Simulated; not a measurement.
# Ge4Ru3RhYb2, PBE: a self-consistent calculation at fixed positions

Program: an electronic-structure code (development build), plane waves with its own PAW datasets. The cell is a crystal's, with a point defect. It was generated, and needn't be a real material.

## Input

Lengths are in Å, energies in eV and positions fractional. Keys for the starting density, mixing and convergence are left out.

```yaml
crystal:
  lattice:
    - [-1.8528, 6.17632, 4.615043]
    - [4.070459, 0.040812, 0.104364]
    - [1.934424, 2.170357, -4.724015]
  atoms:
    - { symbol: Ge, position: [0.209928, 0.326348, 0.434461] }
    - { symbol: Ge, position: [0.670056, 0.362333, 0.942694] }
    - { symbol: Ge, position: [0.314473, 0.633964, 0.070629] }
    - { symbol: Ge, position: [0.780184, 0.582427, 0.517881] }
    - { symbol: Ru, position: [0.400331, 0.312341, 0.889765] }
    - { symbol: Rh, position: [0.865011, 0.26376, 0.342911] }
    - { symbol: Ru, position: [0.133368, 0.80514, 0.645313] }
    - { symbol: Ru, position: [0.630376, 0.789497, 0.091653] }
    - { symbol: Yb, position: [0.99161, 0.956942, 0.012679] }
    - { symbol: Yb, position: [0.514811, 0.984071, 0.486682] }
kpoints:
  mp_grid: { grid: [3, 5, 4], shift: [0.5, 0.5, 0.0] }
magnetization:
  spin_polarized: false
scf:
  occupations: { method: fermi_dirac }
  lower_state_search: "off"
hamiltonian:
  pseudopotentials: { kind: paw }
  xc: pbe
basis:
  ecutwfc: 420
```

## Result

- Free energy: -68809.4901 eV per cell, -6880.9490 eV per atom (its zero depends on the PAW datasets)
- Energy extrapolated to zero smearing: -68809.3192 eV per cell
- Valence electrons: 169
- k-points at the start of the run: 31
- Spin: not polarised

Electrons near each atom are the smooth valence density's integral over a sphere (radii in Å: Ge 1.40, Ru 1.40, Rh 1.40, Yb 1.40). The spheres may overlap, only waves up to 11 Å⁻¹ are summed, and the values aren't ionic charges.

| Atom | Electrons |
|---|---|
| Ge 1 | 13.76 |
| Ge 2 | 14.59 |
| Ge 3 | 13.88 |
| Ge 4 | 13.73 |
| Ru 5 | 15.88 |
| Rh 6 | 16.75 |
| Ru 7 | 15.46 |
| Ru 8 | 15.86 |
| Yb 9 | 22.10 |
| Yb 10 | 22.18 |

Long-wave Fourier components of the smooth valence density, as its integral over the cell times exp(-iG·r), in electrons:

| h k l | d, Å | Re | Im |
|---|---|---|---|
| 1 0 0 | 7.562 | -7.39 | 5.85 |
| 0 0 1 | 5.107 | 4.54 | -7.94 |
| 1 0 -1 | 4.743 | -12.9 | 3.86 |
| 1 0 1 | 3.857 | 11.2 | -3.21 |
| 0 1 0 | 3.809 | 8.82 | 1.26 |
| 2 0 0 | 3.781 | 3.66 | -3.56 |
| 1 -1 -1 | 3.669 | 3.81 | -3.88 |
| 1 -1 0 | 3.599 | 3.45 | -2.79 |
| 0 1 1 | 3.594 | -6.07 | 5.78 |
| 2 0 -1 | 3.419 | 0.33 | -0.32 |
| 1 1 0 | 3.233 | 8.21 | 1.84 |
| 2 -1 -1 | 3.070 | 1.10 | 13.1 |
| 1 1 1 | 2.942 | 31.6 | 23.6 |
| 2 -1 0 | 2.882 | 29.5 | -16.3 |

This state isn't known to be the ground state.
